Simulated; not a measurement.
# Au2P2Eu2, r2SCAN +U: a self-consistent calculation at fixed positions

Program: an electronic-structure code (development build), plane waves with its own PAW datasets. The cell is a known structure type with other elements put in, then strained and with its atoms displaced. It was generated, and needn't be a real material.

## Input

Lengths are in Å, energies in eV and positions fractional. Keys for the starting density, mixing and convergence are left out.

```yaml
crystal:
  lattice:
    - [2.109428, 3.760694, 0.030726]
    - [-2.179147, 3.800946, -0.042551]
    - [0.134332, -0.012515, 8.180483]
  atoms:
    - { symbol: Au, position: [0.335926, 0.332065, 0.75254] }
    - { symbol: Au, position: [0.681531, 0.652136, 0.246404] }
    - { symbol: P, position: [0.336494, 0.334319, 0.252575] }
    - { symbol: P, position: [0.679007, 0.663569, 0.753632] }
    - { symbol: Eu, position: [0.99838, 0.989527, 0.997319] }
    - { symbol: Eu, position: [0.003996, 0.998705, 0.503063] }
kpoints:
  mp_grid: { grid: [5, 5, 3], shift: [0.0, 0.0, 0.0] }
magnetization:
  spin_polarized: true
scf:
  occupations: { method: fermi_dirac }
hamiltonian:
  pseudopotentials: { kind: paw }
  xc: r2scan
  hubbard: { projectors: atomic, sites: [{ species: Eu, l: f, u_eff: 4.23 }] }
basis:
  ecutwfc: 500
```

## Result

- Free energy: -45411.6218 eV per cell, -7568.6036 eV per atom (its zero depends on the PAW datasets)
- Energy extrapolated to zero smearing: -45411.6080 eV per cell
- Valence electrons: 82
- k-points at the start of the run: 38
- Spin: collinear
- Total spin moment of the cell: about 14.0 μB

Electrons near each atom are the smooth valence density's integral over a sphere (radii in Å: Au 1.40, P 1.39, Eu 1.40). The spheres may overlap, only waves up to 11 Å⁻¹ are summed, and the values aren't ionic charges. The spin moments are the program's own, from other spheres that don't overlap.

| Atom | Electrons | Spin moment, μB |
|---|---|---|
| Au 1 | 18.06 | -0.02 |
| Au 2 | 18.05 | -0.02 |
| P 3 | 4.66 | -0.05 |
| P 4 | 4.67 | -0.05 |
| Eu 5 | 14.87 | 6.92 |
| Eu 6 | 14.86 | 6.92 |

Long-wave Fourier components of the smooth valence density, as its integral over the cell times exp(-iG·r), in electrons:

| h k l | d, Å | Re | Im |
|---|---|---|---|
| 0 0 1 | 8.177 | 0.72 | 0.56 |
| 0 0 2 | 4.088 | -10.5 | -0.02 |
| 1 1 0 | 3.780 | 6.60 | 0.88 |
| 0 1 0 | 3.759 | 5.56 | 0.10 |
| 1 0 0 | 3.699 | 7.65 | 0.66 |
| 0 1 -1 | 3.456 | -18.3 | -0.69 |
| 1 1 -1 | 3.435 | 18.3 | 0.52 |
| 1 1 1 | 3.428 | -18.9 | 1.20 |
| 1 0 1 | 3.406 | 18.6 | -0.11 |
| 0 1 1 | 3.376 | 17.5 | 2.21 |
| 1 0 -1 | 3.336 | -18.9 | 1.21 |
| 0 1 -2 | 2.810 | 31.1 | 1.28 |
| 1 0 2 | 2.782 | 30.6 | -0.84 |
| 1 1 -2 | 2.779 | 31.3 | 0.45 |

This state isn't known to be the ground state.
